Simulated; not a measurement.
# Si2DyRh3, PBE with spin-orbit coupling: a self-consistent calculation at fixed positions

Program: an electronic-structure code (development build), plane waves with its own PAW datasets. The cell matches entry 1524205 of the Crystallography Open Database, at 0.998 times its volume per atom.

## Input

Lengths are in Å, energies in eV and positions fractional. Keys for the starting density, mixing and convergence are left out.

```yaml
crystal:
  lattice:
    - [5.48272215, 0.0, 0.0]
    - [-2.74136108, 4.7481813, 0.0]
    - [0.0, 0.0, 3.53888428]
  atoms:
    - { symbol: Si, position: [0.3333, 0.6667, 0.0] }
    - { symbol: Si, position: [0.6666, 0.3333, 0.0] }
    - { symbol: Dy, position: [0.0, 0.0, 0.0], spin: 5, spin_axis: [0.65578, -0.25105, 0.71199] }
    - { symbol: Rh, position: [0.5, 0.0, 0.5], spin: 1, spin_axis: [0.65578, -0.25105, 0.71199] }
    - { symbol: Rh, position: [0.5, 0.5, 0.5], spin: 1, spin_axis: [0.65578, -0.25105, 0.71199] }
    - { symbol: Rh, position: [0.0, 0.5, 0.5], spin: 1, spin_axis: [0.65578, -0.25105, 0.71199] }
kpoints:
  mp_grid: { grid: [4, 4, 5], shift: [0.0, 0.0, 0.0] }
magnetization:
  noncollinear: true
  spin_orbit: true
scf:
  occupations: { method: fermi_dirac }
hamiltonian:
  pseudopotentials: { kind: paw_fr }
  xc: pbe
basis:
  ecutwfc: 420
```

## Result

- Free energy: -31109.0017 eV per cell, -5184.8336 eV per atom (its zero depends on the PAW datasets)
- Energy extrapolated to zero smearing: -31108.9031 eV per cell
- Valence electrons: 79
- k-points at the start of the run: 80
- Spin: spinor wavefunctions
- Total spin moment of the cell: about (-0.4, 0.2, 4.6) μB

Electrons near each atom are the smooth valence density's integral over a sphere (radii in Å: Si 1.40, Dy 1.40, Rh 1.40). The spheres may overlap, only waves up to 11 Å⁻¹ are summed, and the values aren't ionic charges. The spin moments are the program's own, under a smooth weight round each atom that overlaps its neighbours', so an atom can show some of a neighbour's spin and they needn't add up to the total.

| Atom | Electrons | Spin moment (x, y, z), μB |
|---|---|---|
| Si 1 | 4.16 | 0.00, 0.00, 0.00 |
| Si 2 | 4.16 | 0.00, 0.00, 0.00 |
| Dy 3 | 17.77 | -0.40, 0.22, 4.40 |
| Rh 4 | 16.71 | 0.00, 0.00, 0.00 |
| Rh 5 | 16.71 | 0.00, 0.00, 0.00 |
| Rh 6 | 16.71 | 0.00, 0.00, 0.00 |

Long-wave Fourier components of the smooth valence density, as its integral over the cell times exp(-iG·r), in electrons:

| h k l | d, Å | Re | Im |
|---|---|---|---|
| 0 1 0 | 4.748 | -0.32 | 0.00 |
| 1 -1 0 | 4.748 | -0.32 | 0.00 |
| 1 0 0 | 4.748 | -0.32 | 0.00 |
| 0 0 1 | 3.539 | -19.1 | 0.00 |
| 0 1 1 | 2.837 | 21.3 | 0.00 |
| 0 1 -1 | 2.837 | 21.3 | 0.00 |
| 1 -1 1 | 2.837 | 21.3 | 0.00 |
| 1 -1 -1 | 2.837 | 21.3 | 0.00 |
| 1 0 1 | 2.837 | 21.3 | 0.00 |
| 1 0 -1 | 2.837 | 21.3 | 0.00 |
| 1 -2 0 | 2.741 | 3.29 | 0.00 |
| 1 1 0 | 2.741 | 3.29 | 0.00 |
| 2 -1 0 | 2.741 | 3.29 | 0.00 |
| 0 2 0 | 2.374 | 35.2 | 0.00 |

This state isn't known to be the ground state. An open f shell has many self-consistent states, and a run often ends in a higher one.
